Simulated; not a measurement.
# Bi2O9OsMn2, LDA +U: a self-consistent calculation at fixed positions

Program: an electronic-structure code (development build), plane waves with its own PAW datasets. The cell is a known structure type with other elements put in, at an estimated volume. It was generated, and needn't be a real material.

## Input

Lengths are in Å, energies in eV and positions fractional. Keys for the starting density, mixing and convergence are left out.

```yaml
crystal:
  lattice:
    - [-2.59795211, 2.60315541, 0.0]
    - [2.59795211, 0.0, 12.07678574]
    - [2.59795211, 2.60315541, 0.0]
  atoms:
    - { symbol: Bi, position: [0.202, 0.404, 0.798], spin: 0.0 }
    - { symbol: Bi, position: [0.798, 0.596, 0.202], spin: 0.0 }
    - { symbol: O, position: [0.25, 0.5, 0.25], spin: 0.0 }
    - { symbol: O, position: [0.5, 0.0, 0.5], spin: 0.0 }
    - { symbol: Os, position: [0.0, 0.0, 0.0], spin: -2.0 }
    - { symbol: O, position: [0.088, 0.176, 0.412], spin: 0.0 }
    - { symbol: O, position: [0.412, 0.824, 0.088], spin: 0.0 }
    - { symbol: Mn, position: [0.412, 0.824, 0.588], spin: 4.5 }
    - { symbol: Mn, position: [0.588, 0.176, 0.412], spin: 4.5 }
    - { symbol: O, position: [0.324, 0.648, 0.676], spin: 0.0 }
    - { symbol: O, position: [0.676, 0.352, 0.324], spin: 0.0 }
    - { symbol: O, position: [0.912, 0.824, 0.588], spin: 0.0 }
    - { symbol: O, position: [0.588, 0.176, 0.912], spin: 0.0 }
    - { symbol: O, position: [0.75, 0.5, 0.75], spin: 0.0 }
kpoints:
  mp_grid: { grid: [5, 2, 5], shift: [0.5, 0.0, 0.5] }
magnetization:
  spin_polarized: true
scf:
  occupations: { method: fermi_dirac }
  lower_state_search: "off"
hamiltonian:
  pseudopotentials: { kind: paw }
  xc: lda
  hubbard:
    projectors: all-electron-ortho-atomic
    sites:
      - { species: Mn, l: d, u_eff: 2.26 }
      - { species: Os, l: d, u_eff: 3.07 }
basis:
  ecutwfc: 420
```

## Result

- Free energy: -47950.6230 eV per cell, -3425.0445 eV per atom (its zero depends on the PAW datasets)
- Energy extrapolated to zero smearing: -47950.5493 eV per cell
- Valence electrons: 130
- k-points at the start of the run: 18
- Spin: collinear
- Total spin moment of the cell: about 0.3 μB

Electrons near each atom are the smooth valence density's integral over a sphere (radii in Å: Bi 1.40, O 0.95, Os 1.40, Mn 1.40). The spheres may overlap, only waves up to 11 Å⁻¹ are summed, and the values aren't ionic charges. The spin moments are the program's own, from other spheres that don't overlap.

| Atom | Electrons | Spin moment, μB |
|---|---|---|
| Bi 1 | 12.87 | -0.02 |
| Bi 2 | 12.87 | -0.02 |
| O 3 | 5.79 | -0.07 |
| O 4 | 5.51 | -0.22 |
| Os 5 | 13.81 | -3.37 |
| O 6 | 5.64 | -0.12 |
| O 7 | 5.64 | -0.12 |
| Mn 8 | 15.75 | 2.52 |
| Mn 9 | 15.75 | 2.52 |
| O 10 | 5.46 | -0.36 |
| O 11 | 5.46 | -0.36 |
| O 12 | 5.64 | -0.12 |
| O 13 | 5.64 | -0.12 |
| O 14 | 5.79 | -0.07 |

Long-wave Fourier components of the smooth valence density, as its integral over the cell times exp(-iG·r), in electrons:

| h k l | d, Å | Re | Im |
|---|---|---|---|
| 0 1 0 | 12.077 | 2.47 | 0.00 |
| 0 2 0 | 6.038 | 6.39 | 0.00 |
| 0 3 0 | 4.026 | -22.8 | 0.00 |
| 0 0 1 | 3.636 | -12.4 | 0.00 |
| 0 1 1 | 3.636 | -12.4 | 0.00 |
| 1 0 0 | 3.636 | -12.4 | 0.00 |
| 1 -1 0 | 3.636 | -12.4 | 0.00 |
| 0 1 -1 | 3.345 | 2.58 | 0.00 |
| 0 2 1 | 3.345 | 2.58 | 0.00 |
| 1 1 0 | 3.345 | 2.58 | 0.00 |
| 1 -2 0 | 3.345 | 2.58 | 0.00 |
| 0 4 0 | 3.019 | -7.96 | 0.00 |
| 0 2 -1 | 2.926 | 31.8 | 0.00 |
| 0 3 1 | 2.926 | 31.8 | 0.00 |

This state isn't known to be the ground state.
